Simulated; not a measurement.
# RhTe2, r2SCAN: a self-consistent calculation at fixed positions

Program: an electronic-structure code (development build), plane waves with its own PAW datasets. The cell is strained, with displaced atoms. It was generated, and needn't be a real material.

## Input

Lengths are in Å, energies in eV and positions fractional. Keys for the starting density, mixing and convergence are left out.

```yaml
crystal:
  lattice:
    - [4.00906, -0.000188, -0.000344]
    - [-2.004693, 3.472118, 0.000179]
    - [-0.000475, 1.1e-05, 5.532533]
  atoms:
    - { symbol: Rh, position: [0.979631, 0.027201, 0.98907] }
    - { symbol: Te, position: [0.327198, 0.668319, 0.23641] }
    - { symbol: Te, position: [0.658711, 0.303209, 0.751088] }
kpoints:
  mp_grid: { grid: [5, 5, 3], shift: [0.0, 0.0, 0.0] }
magnetization:
  spin_polarized: false
scf:
  occupations: { method: fermi_dirac }
  lower_state_search: "off"
hamiltonian:
  pseudopotentials: { kind: paw }
  xc: r2scan
basis:
  ecutwfc: 500
```

## Result

- Free energy: -20406.0103 eV per cell, -6802.0034 eV per atom (its zero depends on the PAW datasets)
- Energy extrapolated to zero smearing: -20405.9863 eV per cell
- Valence electrons: 49
- k-points at the start of the run: 38
- Spin: not polarised

Electrons near each atom are the smooth valence density's integral over a sphere (radii in Å: Rh 1.40, Te 1.40). The spheres may overlap, only waves up to 11 Å⁻¹ are summed, and the values aren't ionic charges.

| Atom | Electrons |
|---|---|
| Rh 1 | 16.44 |
| Te 2 | 14.08 |
| Te 3 | 14.12 |

Long-wave Fourier components of the smooth valence density, as the integral over the cell of the density times exp(-iG·r), in electrons:

| h k l | d, Å | Re | Im |
|---|---|---|---|
| 0 0 1 | 5.532 | 15.9 | 1.05 |
| 1 -1 0 | 3.472 | -0.68 | 4.09 |
| 0 1 0 | 3.472 | 3.21 | -2.81 |
| 1 0 0 | 3.472 | 1.31 | 1.06 |
| 1 -1 -1 | 2.941 | -5.14 | 3.75 |
| 1 0 -1 | 2.941 | 25.9 | 0.71 |
| 0 1 1 | 2.941 | 26.7 | 0.99 |
| 0 1 -1 | 2.941 | -6.83 | -3.39 |
| 1 -1 1 | 2.941 | 24.3 | 3.75 |
| 1 0 1 | 2.941 | -5.87 | 0.72 |
| 0 0 2 | 2.766 | -7.35 | 0.02 |
| 1 -1 -2 | 2.164 | 14.0 | 0.42 |
| 1 0 -2 | 2.164 | 15.1 | -0.33 |
| 0 1 2 | 2.163 | 13.9 | 0.83 |

This state isn't known to be the ground state.
